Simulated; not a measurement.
# Hg2P2S2, a composed functional: a self-consistent calculation at fixed positions

Program: an electronic-structure code (development build), plane waves with its own PAW datasets. The cell is a known structure type with other elements put in, at an estimated volume, with no exact symmetry. It was generated, and needn't be a real material.

## Input

Lengths are in Å, energies in eV and positions fractional. Keys for the starting density, mixing and convergence are left out.

```yaml
crystal:
  lattice:
    - [0.02477862, 0.01497594, 5.0689552]
    - [3.78017068, -0.0338512, 0.01802933]
    - [1.81920921, 6.23578216, -2.50663601]
  atoms:
    - { symbol: Hg, position: [0.606452, 0.921654, 0.240717] }
    - { symbol: Hg, position: [0.340028, 0.035963, 0.721031] }
    - { symbol: P, position: [0.352155, 0.383435, 0.985778] }
    - { symbol: P, position: [0.766061, 0.43754, 0.024784] }
    - { symbol: S, position: [0.22799, 0.765448, 0.454249] }
    - { symbol: S, position: [0.755813, 0.215796, 0.583105] }
kpoints:
  mp_grid: { grid: [3, 3, 2], shift: [0, 0, 0] }
magnetization:
  spin_polarized: false
scf:
  occupations: { method: cold, width: 0.1534 }
hamiltonian:
  pseudopotentials: { kind: paw }
  xc:
    exchange: pbe
    correlation: pbe
    exx: { coeff: 0.264, omega: 0.298 }
basis:
  ecutwfc: 420
```

## Result

The hybrid ran on the mesh above. Its free energy and density were then corrected to a 4×5×3 mesh, by adding the change that a PBE run showed between the two meshes.

- Free energy: -30945.3666 eV per cell, -5157.5611 eV per atom (its zero depends on the PAW datasets)
- Valence electrons: 62
- k-points at the start of the run: 10
- Spin: not polarised

Electrons near each atom are the smooth valence density's integral over a sphere (radii in Å: Hg 1.40, P 1.39, S 1.32). The spheres may overlap, only waves up to 11 Å⁻¹ are summed, and the values aren't ionic charges.

| Atom | Electrons |
|---|---|
| Hg 1 | 18.81 |
| Hg 2 | 18.84 |
| P 3 | 5.19 |
| P 4 | 4.55 |
| S 5 | 5.33 |
| S 6 | 5.13 |

Long-wave Fourier components of the smooth valence density, as its integral over the cell times exp(-iG·r), in electrons:

| h k l | d, Å | Re | Im |
|---|---|---|---|
| 0 0 1 | 6.259 | -3.56 | 0.59 |
| 1 0 0 | 4.708 | -22.2 | -2.98 |
| 1 0 -1 | 4.688 | -22.3 | 0.15 |
| 0 1 0 | 3.637 | 23.5 | 1.01 |
| 0 1 1 | 3.600 | 5.75 | -0.37 |
| 1 0 1 | 3.231 | 16.3 | 6.26 |
| 1 0 -2 | 3.212 | 14.1 | -1.97 |
| 0 0 2 | 3.130 | -17.4 | -7.25 |
| 1 1 0 | 3.044 | -15.7 | -5.91 |
| 1 -1 -1 | 3.016 | -16.2 | 0.97 |
| 0 1 -1 | 2.827 | -14.5 | -2.24 |
| 0 1 2 | 2.776 | -26.0 | -8.99 |
| 1 1 -1 | 2.750 | -12.3 | -2.35 |
| 1 -1 0 | 2.737 | -11.9 | -1.32 |

This state isn't known to be the ground state.
